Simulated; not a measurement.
# Sc4Ir6Si4, PBE: a self-consistent calculation at fixed positions

Program: an electronic-structure code (development build), plane waves with its own PAW datasets. The cell is a known structure type with other elements put in, then strained and with its atoms displaced. It was generated, and needn't be a real material.

## Input

Lengths are in Å, energies in eV and positions fractional. Keys for the starting density, mixing and convergence are left out.

```yaml
crystal:
  lattice:
    - [6.348666, -0.027819, 0.000657]
    - [-0.038036, 8.966413, -0.117532]
    - [0.000417, -0.054599, 4.061184]
  atoms:
    - { symbol: Sc, position: [0.376754, 0.172332, 0.996408] }
    - { symbol: Sc, position: [0.636029, 0.808578, 0.030865] }
    - { symbol: Sc, position: [0.892042, 0.295013, 0.912332] }
    - { symbol: Sc, position: [0.094645, 0.666906, 0.90328] }
    - { symbol: Ir, position: [0.170339, 0.397482, 0.460981] }
    - { symbol: Ir, position: [0.823187, 0.599916, 0.489186] }
    - { symbol: Ir, position: [0.670233, 0.109126, 0.549983] }
    - { symbol: Ir, position: [0.318408, 0.89369, 0.49276] }
    - { symbol: Ir, position: [0.965571, 0.994747, 0.042727] }
    - { symbol: Ir, position: [0.495673, 0.493371, 0.99502] }
    - { symbol: Si, position: [0.040801, 0.176427, 0.487206] }
    - { symbol: Si, position: [0.911434, 0.862083, 0.562604] }
    - { symbol: Si, position: [0.577745, 0.389768, 0.492037] }
    - { symbol: Si, position: [0.397258, 0.656447, 0.601946] }
kpoints:
  mp_grid: { grid: [3, 2, 5], shift: [0.0, 0.5, 0.0] }
magnetization:
  spin_polarized: false
scf:
  occupations: { method: fermi_dirac }
  lower_state_search: "off"
hamiltonian:
  pseudopotentials: { kind: paw }
  xc: pbe
basis:
  ecutwfc: 420
```

## Result

- Free energy: -82705.8225 eV per cell, -5907.5587 eV per atom (its zero depends on the PAW datasets)
- Energy extrapolated to zero smearing: -82705.6728 eV per cell
- Valence electrons: 162
- k-points at the start of the run: 15
- Spin: not polarised

Electrons near each atom are the smooth valence density's integral over a sphere (radii in Å: Sc 1.40, Ir 1.40, Si 1.40). The spheres may overlap, only waves up to 11 Å⁻¹ are summed, and the values aren't ionic charges.

| Atom | Electrons |
|---|---|
| Sc 1 | 9.53 |
| Sc 2 | 9.71 |
| Sc 3 | 9.98 |
| Sc 4 | 9.94 |
| Ir 5 | 16.16 |
| Ir 6 | 16.10 |
| Ir 7 | 16.04 |
| Ir 8 | 15.95 |
| Ir 9 | 16.21 |
| Ir 10 | 16.31 |
| Si 11 | 4.35 |
| Si 12 | 4.05 |
| Si 13 | 4.12 |
| Si 14 | 4.14 |

Long-wave Fourier components of the smooth valence density, as its integral over the cell times exp(-iG·r), in electrons:

| h k l | d, Å | Re | Im |
|---|---|---|---|
| 0 1 0 | 8.964 | -1.07 | -0.80 |
| 1 0 0 | 6.348 | 2.77 | 4.22 |
| 1 -1 0 | 5.202 | 3.09 | 3.20 |
| 1 1 0 | 5.160 | 1.54 | 3.88 |
| 0 2 0 | 4.482 | 15.5 | -1.40 |
| 0 0 1 | 4.060 | -3.29 | 5.61 |
| 0 1 -1 | 3.736 | 0.44 | 1.41 |
| 1 -2 0 | 3.676 | -25.3 | -0.01 |
| 0 1 1 | 3.662 | 3.42 | -2.53 |
| 1 2 0 | 3.647 | 21.7 | -0.45 |
| 1 0 1 | 3.421 | -4.75 | 3.26 |
| 1 0 -1 | 3.420 | 1.73 | 2.51 |
| 1 -1 1 | 3.225 | 30.6 | -9.35 |
| 1 1 -1 | 3.215 | 26.1 | -0.05 |

This state isn't known to be the ground state.
